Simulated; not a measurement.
# B4La2N2Ni2Pb2Sc6, PBE: a self-consistent calculation at fixed positions

Program: an electronic-structure code (development build), plane waves with its own PAW datasets. The cell is a stack of two films. It was generated, and needn't be a real material.

## Input

Lengths are in Å, energies in eV and positions fractional. Keys for the starting density, mixing and convergence are left out.

```yaml
crystal:
  lattice:
    - [6.159975, 0.038199, 0.072101]
    - [0.026019, 4.202063, 0.000473]
    - [0.149907, 0.001445, 13.033458]
  atoms:
    - { symbol: B, position: [0.190558, 0.320076, 0.080114] }
    - { symbol: B, position: [0.307551, 0.832928, 0.244188] }
    - { symbol: La, position: [0.92194, 0.827997, 0.243541] }
    - { symbol: La, position: [0.588787, 0.320347, 0.079256] }
    - { symbol: "N", position: [0.941283, 0.332764, 0.078958] }
    - { symbol: "N", position: [0.567337, 0.819169, 0.248675] }
    - { symbol: Ni, position: [0.240939, 0.318127, 0.246885] }
    - { symbol: Ni, position: [0.240757, 0.817133, 0.084899] }
    - { symbol: Pb, position: [0.225061, 0.570405, 0.425271] }
    - { symbol: Pb, position: [0.209732, 0.600005, 0.724114] }
    - { symbol: B, position: [0.722993, 0.097957, 0.571454] }
    - { symbol: B, position: [0.742122, 0.090438, 0.879661] }
    - { symbol: Sc, position: [0.715862, 0.096433, 0.422719] }
    - { symbol: Sc, position: [0.730167, 0.078151, 0.726404] }
    - { symbol: Sc, position: [0.201871, 0.090339, 0.583413] }
    - { symbol: Sc, position: [0.229189, 0.076833, 0.880969] }
    - { symbol: Sc, position: [0.714894, 0.576107, 0.575772] }
    - { symbol: Sc, position: [0.736748, 0.59519, 0.878044] }
kpoints:
  mp_grid: { grid: [3, 4, 2], shift: [0.0, 0.5, 0.0] }
magnetization:
  spin_polarized: false
scf:
  occupations: { method: fermi_dirac }
  lower_state_search: "off"
hamiltonian:
  pseudopotentials: { kind: paw }
  xc: pbe
basis:
  ecutwfc: 420
```

## Result

- Free energy: -62194.7715 eV per cell, -3455.2651 eV per atom (its zero depends on the PAW datasets)
- Energy extrapolated to zero smearing: -62194.5833 eV per cell
- Valence electrons: 174
- k-points at the start of the run: 12
- Spin: not polarised

Electrons near each atom are the smooth valence density's integral over a sphere (radii in Å: B 1.15, La 1.40, N 1.02, Ni 1.38, Pb 1.40, Sc 1.40). The spheres may overlap, only waves up to 11 Å⁻¹ are summed, and the values aren't ionic charges.

| Atom | Electrons |
|---|---|
| B 1 | 3.21 |
| B 2 | 3.12 |
| La 3 | 8.56 |
| La 4 | 8.47 |
| N 5 | 4.87 |
| N 6 | 4.84 |
| Ni 7 | 17.85 |
| Ni 8 | 17.78 |
| Pb 9 | 12.18 |
| Pb 10 | 12.27 |
| B 11 | 3.32 |
| B 12 | 2.97 |
| Sc 13 | 9.84 |
| Sc 14 | 10.13 |
| Sc 15 | 9.52 |
| Sc 16 | 9.33 |
| Sc 17 | 9.98 |
| Sc 18 | 9.90 |

Long-wave Fourier components of the smooth valence density, as its integral over the cell times exp(-iG·r), in electrons:

| h k l | d, Å | Re | Im |
|---|---|---|---|
| 0 0 1 | 13.031 | 3.26 | -12.8 |
| 0 0 2 | 6.515 | -10.8 | -15.3 |
| 1 0 0 | 6.158 | 4.60 | -25.3 |
| 1 0 1 | 5.619 | -22.1 | -9.89 |
| 1 0 -1 | 5.519 | 21.0 | -9.05 |
| 1 0 2 | 4.528 | -15.6 | 8.02 |
| 1 0 -2 | 4.425 | 7.88 | 10.2 |
| 0 0 3 | 4.344 | -9.46 | -1.95 |
| 0 1 0 | 4.202 | 0.45 | -0.50 |
| 0 1 1 | 3.999 | 1.48 | 6.24 |
| 0 1 -1 | 3.999 | 5.74 | 1.07 |
| 1 0 3 | 3.589 | -5.71 | -2.01 |
| 0 1 2 | 3.531 | 4.69 | 0.77 |
| 0 1 -2 | 3.531 | -2.01 | 3.90 |

This state isn't known to be the ground state.
